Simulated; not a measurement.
# MgAlSb5, a composed functional: a self-consistent calculation at fixed positions

Program: an electronic-structure code (development build), plane waves with its own PAW datasets. The cell is a known structure type with other elements put in, at an estimated volume, with no exact symmetry. It was generated, and needn't be a real material.

## Input

Lengths are in Å, energies in eV and positions fractional. Keys for the starting density, mixing and convergence are left out.

```yaml
crystal:
  lattice:
    - [0.09611458, -0.00584462, 4.4537013]
    - [4.70487518, -3.92764536, 2.33048401]
    - [4.42024713, 3.70387845, -2.13331779]
  atoms:
    - { symbol: Mg, position: [0.982514, 0.033726, 0.960513] }
    - { symbol: Al, position: [0.977896, 0.512131, 0.511432] }
    - { symbol: Sb, position: [0.050146, 0.718347, 0.748887] }
    - { symbol: Sb, position: [0.973899, 0.257972, 0.241855] }
    - { symbol: Sb, position: [0.443881, 0.495431, 0.460834] }
    - { symbol: Sb, position: [0.749923, 0.787431, 0.252672] }
    - { symbol: Sb, position: [0.166837, 0.229603, 0.753571] }
kpoints:
  mp_grid: { grid: [5, 3, 3], shift: [0.0, 0.0, 0.0] }
magnetization:
  spin_polarized: false
scf:
  occupations: { method: cold, width: 0.1094 }
  lower_state_search: "off"
hamiltonian:
  pseudopotentials: { kind: paw }
  xc: { exchange: { pbe: 0.81, rpbe: 0.19 }, correlation: lda }
basis:
  ecutwfc: 420
```

## Result

- Free energy: -35190.2571 eV per cell, -5027.1796 eV per atom (its zero depends on the PAW datasets)
- Energy extrapolated to zero smearing: -35190.2583 eV per cell
- Valence electrons: 88
- k-points at the start of the run: 23
- Spin: not polarised

Electrons near each atom are the smooth valence density's integral over a sphere (radii in Å: Mg 1.40, Al 1.40, Sb 1.40). The spheres may overlap, only waves up to 11 Å⁻¹ are summed, and the values aren't ionic charges.

| Atom | Electrons |
|---|---|
| Mg 1 | 9.70 |
| Al 2 | 5.09 |
| Sb 3 | 13.62 |
| Sb 4 | 13.43 |
| Sb 5 | 13.66 |
| Sb 6 | 13.54 |
| Sb 7 | 13.69 |

Long-wave Fourier components of the smooth valence density, as its integral over the cell times exp(-iG·r), in electrons:

| h k l | d, Å | Re | Im |
|---|---|---|---|
| 0 1 0 | 5.991 | -4.72 | -2.60 |
| 0 0 1 | 5.708 | -5.07 | -0.71 |
| 0 1 1 | 4.555 | 20.8 | -0.87 |
| 1 1 0 | 4.069 | -0.10 | -0.99 |
| 1 0 -1 | 3.933 | -7.37 | -5.54 |
| 1 1 -1 | 3.845 | 10.4 | -6.70 |
| 1 0 0 | 3.841 | 25.0 | -2.81 |
| 0 1 -1 | 3.809 | 18.8 | -4.14 |
| 1 2 0 | 3.032 | -29.1 | -8.80 |
| 0 2 0 | 2.996 | -17.6 | -3.36 |
| 1 1 1 | 2.955 | -9.51 | -3.33 |
| 1 -1 -1 | 2.919 | -15.9 | 3.37 |
| 0 2 1 | 2.870 | 7.81 | -3.80 |
| 0 0 2 | 2.854 | -20.1 | 6.96 |

This state isn't known to be the ground state.
